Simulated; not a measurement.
# W, HSE06: a self-consistent calculation at fixed positions

Program: an electronic-structure code (development build), plane waves with its own PAW datasets. The cell matches entry 9006514 of the Crystallography Open Database, at 1.034 times its volume per atom.

## Input

Lengths are in Å, energies in eV and positions fractional. Keys for the starting density, mixing and convergence are left out.

```yaml
crystal:
  lattice:
    - [-1.6264114, 1.6264114, 1.6264114]
    - [1.6264114, -1.6264114, 1.6264114]
    - [1.6264114, 1.6264114, -1.6264114]
  atoms:
    - { symbol: W, position: [0.0, 0.0, 0.0], spin: 1.0 }
kpoints:
  mp_grid: { grid: [5, 5, 5], shift: [0, 0, 0] }
magnetization:
  spin_polarized: true
scf:
  occupations: { method: fermi_dirac }
hamiltonian:
  pseudopotentials: { kind: paw }
  xc: hse06
basis:
  ecutwfc: 420
```

## Result

The hybrid ran on the mesh above. Its free energy and density were then corrected to a 8×8×8 mesh, by adding the change that a PBE run showed between the two meshes.

- Free energy: -10385.6521 eV per cell, -10385.6521 eV per atom (its zero depends on the PAW datasets)
- Valence electrons: 14
- k-points at the start of the run: 10
- Spin: collinear, with every site's spin moment under 0.01 μB

Electrons near each atom are the smooth valence density's integral over a sphere (radii in Å: W 1.40). The spheres may overlap, only waves up to 11 Å⁻¹ are summed, and the values aren't ionic charges.

| Atom | Electrons |
|---|---|
| W 1 | 12.42 |

Long-wave Fourier components of the smooth valence density, as its integral over the cell times exp(-iG·r), in electrons:

| h k l | d, Å | Re | Im |
|---|---|---|---|
| 0 0 1 | 2.300 | 4.96 | 0.00 |
| 0 1 0 | 2.300 | 4.96 | 0.00 |
| 0 1 -1 | 2.300 | 4.96 | 0.00 |
| 1 0 0 | 2.300 | 4.96 | 0.00 |
| 1 0 -1 | 2.300 | 4.96 | 0.00 |
| 1 -1 0 | 2.300 | 4.96 | 0.00 |
| 1 1 -1 | 1.626 | 2.30 | 0.00 |
| 1 -1 1 | 1.626 | 2.30 | 0.00 |
| 1 -1 -1 | 1.626 | 2.30 | 0.00 |
| 0 1 1 | 1.328 | 1.16 | 0.00 |
| 0 1 -2 | 1.328 | 1.16 | 0.00 |
| 1 0 1 | 1.328 | 1.16 | 0.00 |
| 1 0 -2 | 1.328 | 1.16 | 0.00 |
| 1 -2 0 | 1.328 | 1.16 | 0.00 |

This state isn't known to be the ground state.
